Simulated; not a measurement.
# O6CaBa2W, r2SCAN: a self-consistent calculation at fixed positions

Program: an electronic-structure code (development build), plane waves with its own PAW datasets. The cell is strained, with displaced atoms. It was generated, and needn't be a real material.

## Input

Lengths are in Å, energies in eV and positions fractional. Keys for the starting density, mixing and convergence are left out.

```yaml
crystal:
  lattice:
    - [-0.024404, 6.053084, 0.111576]
    - [6.175805, -0.024404, 0.055419]
    - [3.036463, 2.935343, -4.213673]
  atoms:
    - { symbol: O, position: [0.268362, 0.206001, 0.98785] }
    - { symbol: O, position: [0.229134, 0.734857, 0.975077] }
    - { symbol: O, position: [0.697058, 0.766764, 0.031944] }
    - { symbol: O, position: [0.784352, 0.266992, 0.999491] }
    - { symbol: Ca, position: [0.485482, 0.491447, 0.009753] }
    - { symbol: Ba, position: [0.75785, 0.255668, 0.49906] }
    - { symbol: Ba, position: [0.254373, 0.767489, 0.489725] }
    - { symbol: W, position: [0.022616, 0.019787, 0.975942] }
    - { symbol: O, position: [0.220764, 0.210349, 0.543666] }
    - { symbol: O, position: [0.774895, 0.767303, 0.451248] }
kpoints:
  mp_grid: { grid: [4, 4, 4], shift: [0.5, 0.0, 0.0] }
magnetization:
  spin_polarized: false
scf:
  occupations: { method: fermi_dirac }
  lower_state_search: "off"
hamiltonian:
  pseudopotentials: { kind: paw }
  xc: r2scan
basis:
  ecutwfc: 500
```

## Result

- Free energy: -27572.3812 eV per cell, -2757.2381 eV per atom (its zero depends on the PAW datasets)
- Energy extrapolated to zero smearing: -27572.3812 eV per cell
- Valence electrons: 80
- k-points at the start of the run: 32
- Spin: not polarised

Electrons near each atom are the smooth valence density's integral over a sphere (radii in Å: O 0.95, Ca 1.40, Ba 1.40, W 1.40). The spheres may overlap, only waves up to 11 Å⁻¹ are summed, and the values aren't ionic charges.

| Atom | Electrons |
|---|---|
| O 1 | 5.73 |
| O 2 | 5.65 |
| O 3 | 5.62 |
| O 4 | 5.64 |
| Ca 5 | 8.78 |
| Ba 6 | 7.31 |
| Ba 7 | 7.33 |
| W 8 | 12.63 |
| O 9 | 5.76 |
| O 10 | 5.65 |

Long-wave Fourier components of the smooth valence density, as the integral over the cell of the density times exp(-iG·r), in electrons:

| h k l | d, Å | Re | Im |
|---|---|---|---|
| 0 1 0 | 5.058 | 6.09 | -1.17 |
| 1 0 0 | 5.034 | 4.11 | -2.33 |
| 0 1 1 | 4.971 | 5.45 | 0.42 |
| 1 0 1 | 4.862 | 5.25 | 0.01 |
| 1 -1 0 | 4.340 | 15.3 | -0.24 |
| 1 1 1 | 4.303 | 15.6 | 0.32 |
| 0 0 1 | 4.294 | 16.6 | 0.62 |
| 1 1 0 | 3.101 | 11.1 | -4.87 |
| 0 2 1 | 3.087 | 12.4 | -1.30 |
| 1 -1 -1 | 3.074 | 9.80 | 1.78 |
| 1 -1 1 | 3.032 | 10.7 | 0.93 |
| 2 0 1 | 3.025 | 11.8 | -1.50 |
| 1 1 2 | 2.982 | 10.1 | -0.61 |
| 1 2 1 | 2.636 | -3.34 | -2.49 |

This state isn't known to be the ground state.
